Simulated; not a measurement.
# YBa, a composed functional: a self-consistent calculation at fixed positions

Program: an electronic-structure code (development build), plane waves with its own PAW datasets. The cell is a known structure type with other elements put in, at an estimated volume. It was generated, and needn't be a real material.

## Input

Lengths are in Å, energies in eV and positions fractional. Keys for the starting density, mixing and convergence are left out.

```yaml
crystal:
  lattice:
    - [0.0, 3.284735, 3.284735]
    - [3.284735, 0.0, 3.284735]
    - [3.284735, 3.284735, 0.0]
  atoms:
    - { symbol: "Y", position: [0.5, 0.5, 0.5] }
    - { symbol: Ba, position: [0.0, 0.0, 0.0] }
kpoints:
  mp_grid: { grid: [5, 5, 5], shift: [0.0, 0.0, 0.0] }
magnetization:
  spin_polarized: false
scf:
  occupations: { method: fermi_dirac }
  lower_state_search: "off"
hamiltonian:
  pseudopotentials: { kind: paw }
  xc: { exchange: r2scan, correlation: pbe }
basis:
  ecutwfc: 500
```

## Result

- Free energy: -9820.9546 eV per cell, -4910.4773 eV per atom (its zero depends on the PAW datasets)
- Energy extrapolated to zero smearing: -9820.9064 eV per cell
- Valence electrons: 21
- k-points at the start of the run: 10
- Spin: not polarised

Electrons near each atom are the smooth valence density's integral over a sphere (radii in Å: Y 1.40, Ba 1.40). The spheres may overlap, only waves up to 11 Å⁻¹ are summed, and the values aren't ionic charges.

| Atom | Electrons |
|---|---|
| Y 1 | 8.89 |
| Ba 2 | 7.54 |

Long-wave Fourier components of the smooth valence density, as its integral over the cell times exp(-iG·r), in electrons:

| h k l | d, Å | Re | Im |
|---|---|---|---|
| 0 1 0 | 3.793 | -1.67 | 0.00 |
| 1 0 0 | 3.793 | -1.67 | 0.00 |
| 1 1 1 | 3.793 | -1.67 | 0.00 |
| 0 0 1 | 3.793 | -1.67 | 0.00 |
| 1 1 0 | 3.285 | 9.43 | 0.00 |
| 0 1 1 | 3.285 | 9.43 | 0.00 |
| 1 0 1 | 3.285 | 9.43 | 0.00 |
| 1 2 1 | 2.323 | 5.62 | 0.00 |
| 1 -1 0 | 2.323 | 5.62 | 0.00 |
| 2 1 1 | 2.323 | 5.62 | 0.00 |
| 0 1 -1 | 2.323 | 5.62 | 0.00 |
| 1 0 -1 | 2.323 | 5.62 | 0.00 |
| 1 1 2 | 2.323 | 5.62 | 0.00 |
| 0 2 1 | 1.981 | -1.93 | 0.00 |

This state isn't known to be the ground state.
